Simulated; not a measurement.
# Ba2O7Cl2, PBE: a self-consistent calculation at fixed positions

Program: an electronic-structure code (development build), plane waves with its own PAW datasets. The cell is a known structure type with other elements put in, then strained and with its atoms displaced. It was generated, and needn't be a real material.

## Input

Lengths are in Å, energies in eV and positions fractional. Keys for the starting density, mixing and convergence are left out.

```yaml
crystal:
  lattice:
    - [0.017172, 5.482271, 0.039852]
    - [5.141963, 0.017172, 0.100289]
    - [2.447789, 2.697356, -6.879153]
  atoms:
    - { symbol: Ba, position: [0.361956, 0.369099, 0.269437] }
    - { symbol: Ba, position: [0.633359, 0.627074, 0.729979] }
    - { symbol: O, position: [0.495614, 0.003483, 0.999884] }
    - { symbol: O, position: [0.996408, 0.504807, 0.001369] }
    - { symbol: O, position: [0.995197, 2.8e-05, 0.998959] }
    - { symbol: Cl, position: [0.751, 0.25172, 0.501402] }
    - { symbol: Cl, position: [0.243582, 0.747243, 0.500965] }
    - { symbol: O, position: [0.252127, 0.24975, 0.998272] }
    - { symbol: O, position: [0.255028, 0.748779, 0.998869] }
    - { symbol: O, position: [0.74849, 0.753219, 0.000985] }
    - { symbol: O, position: [0.74655, 0.251234, 0.998804] }
kpoints:
  mp_grid: { grid: [4, 4, 3], shift: [0.5, 0.0, 0.0] }
magnetization:
  spin_polarized: false
scf:
  occupations: { method: fermi_dirac }
  lower_state_search: "off"
hamiltonian:
  pseudopotentials: { kind: paw }
  xc: pbe
basis:
  ecutwfc: 420
```

## Result

- Free energy: -18017.4220 eV per cell, -1637.9475 eV per atom (its zero depends on the PAW datasets)
- Energy extrapolated to zero smearing: -18017.3225 eV per cell
- Valence electrons: 76
- k-points at the start of the run: 24
- Spin: not polarised

Electrons near each atom are the smooth valence density's integral over a sphere (radii in Å: Ba 1.40, O 0.95, Cl 1.28). The spheres may overlap, only waves up to 11 Å⁻¹ are summed, and the values aren't ionic charges.

| Atom | Electrons |
|---|---|
| Ba 1 | 7.40 |
| Ba 2 | 7.40 |
| O 3 | 5.28 |
| O 4 | 5.25 |
| O 5 | 5.15 |
| Cl 6 | 6.26 |
| Cl 7 | 6.26 |
| O 8 | 5.35 |
| O 9 | 5.35 |
| O 10 | 5.34 |
| O 11 | 5.35 |

Long-wave Fourier components of the smooth valence density, as its integral over the cell times exp(-iG·r), in electrons:

| h k l | d, Å | Re | Im |
|---|---|---|---|
| 0 0 1 | 6.945 | 25.0 | 0.20 |
| 1 0 0 | 5.125 | -3.48 | -0.01 |
| 1 0 1 | 5.074 | -3.99 | -0.05 |
| 0 1 0 | 4.881 | -3.62 | -0.07 |
| 0 1 1 | 4.761 | -2.37 | 0.01 |
| 1 1 1 | 3.760 | -4.35 | 0.48 |
| 1 -1 0 | 3.738 | -4.38 | -0.32 |
| 1 0 -1 | 3.563 | 11.4 | 0.20 |
| 1 0 2 | 3.512 | 11.8 | 0.19 |
| 0 1 -1 | 3.507 | 11.7 | 0.03 |
| 0 0 2 | 3.472 | 32.3 | 0.01 |
| 0 1 2 | 3.376 | 11.5 | 0.28 |
| 1 1 0 | 3.361 | 2.95 | 0.34 |
| 1 -1 1 | 3.316 | 2.94 | -0.13 |

This state isn't known to be the ground state.
